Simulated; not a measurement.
# Bi2NdIN4, RPBE: a self-consistent calculation at fixed positions

Program: an electronic-structure code (development build), plane waves with its own PAW datasets. The cell is disordered. It was generated, and needn't be a real material.

## Input

Lengths are in Å, energies in eV and positions fractional. Keys for the starting density, mixing and convergence are left out.

```yaml
crystal:
  lattice:
    - [6.621019, 0.245035, 0.738363]
    - [0.863238, 5.309572, -0.806923]
    - [-1.246198, 0.813314, 4.653473]
  atoms:
    - { symbol: Bi, position: [0.223789, 0.426917, 0.694783] }
    - { symbol: Bi, position: [0.500534, 0.301698, 0.254186] }
    - { symbol: Nd, position: [0.974536, 0.965311, 0.399159] }
    - { symbol: I, position: [0.629365, 0.925779, 0.825317] }
    - { symbol: "N", position: [0.092347, 0.437096, 0.169127] }
    - { symbol: "N", position: [0.221504, 0.073757, 0.002354] }
    - { symbol: "N", position: [0.377065, 0.727372, 0.033598] }
    - { symbol: "N", position: [0.409408, 0.738166, 0.456371] }
kpoints:
  mp_grid: { grid: [3, 4, 4], shift: [0.0, 0.5, 0.5] }
magnetization:
  spin_polarized: false
scf:
  occupations: { method: gaussian, width: 0.1516 }
  lower_state_search: "off"
hamiltonian:
  pseudopotentials: { kind: paw }
  xc: rpbe
basis:
  ecutwfc: 420
```

## Result

- Free energy: -41216.4728 eV per cell, -5152.0591 eV per atom (its zero depends on the PAW datasets)
- Energy extrapolated to zero smearing: -41216.3238 eV per cell
- Valence electrons: 81
- k-points at the start of the run: 24
- Spin: not polarised

Electrons near each atom are the smooth valence density's integral over a sphere (radii in Å: Bi 1.40, Nd 1.40, I 1.40, N 1.02). The spheres may overlap, only waves up to 11 Å⁻¹ are summed, and the values aren't ionic charges.

| Atom | Electrons |
|---|---|
| Bi 1 | 12.79 |
| Bi 2 | 12.74 |
| Nd 3 | 11.41 |
| I 4 | 15.09 |
| N 5 | 4.41 |
| N 6 | 4.43 |
| N 7 | 4.41 |
| N 8 | 4.43 |

Long-wave Fourier components of the smooth valence density, as its integral over the cell times exp(-iG·r), in electrons:

| h k l | d, Å | Re | Im |
|---|---|---|---|
| 1 0 0 | 6.496 | -12.0 | -12.7 |
| 0 1 0 | 5.353 | 7.32 | -2.74 |
| 0 0 1 | 4.836 | 0.54 | -0.41 |
| 1 1 0 | 4.543 | -5.94 | 18.0 |
| 1 0 -1 | 4.170 | -7.48 | 3.43 |
| 1 -1 0 | 3.815 | 6.76 | 17.8 |
| 1 0 1 | 3.642 | -8.56 | -1.69 |
| 0 1 1 | 3.599 | -5.30 | 3.14 |
| 0 1 -1 | 3.578 | 10.8 | -2.79 |
| 1 1 -1 | 3.477 | -10.1 | 13.7 |
| 2 0 0 | 3.248 | 6.31 | -9.20 |
| 1 1 1 | 3.167 | -11.1 | -23.4 |
| 1 -1 -1 | 3.130 | 13.3 | 5.26 |
| 2 1 0 | 3.023 | 0.48 | -4.43 |

This state isn't known to be the ground state.
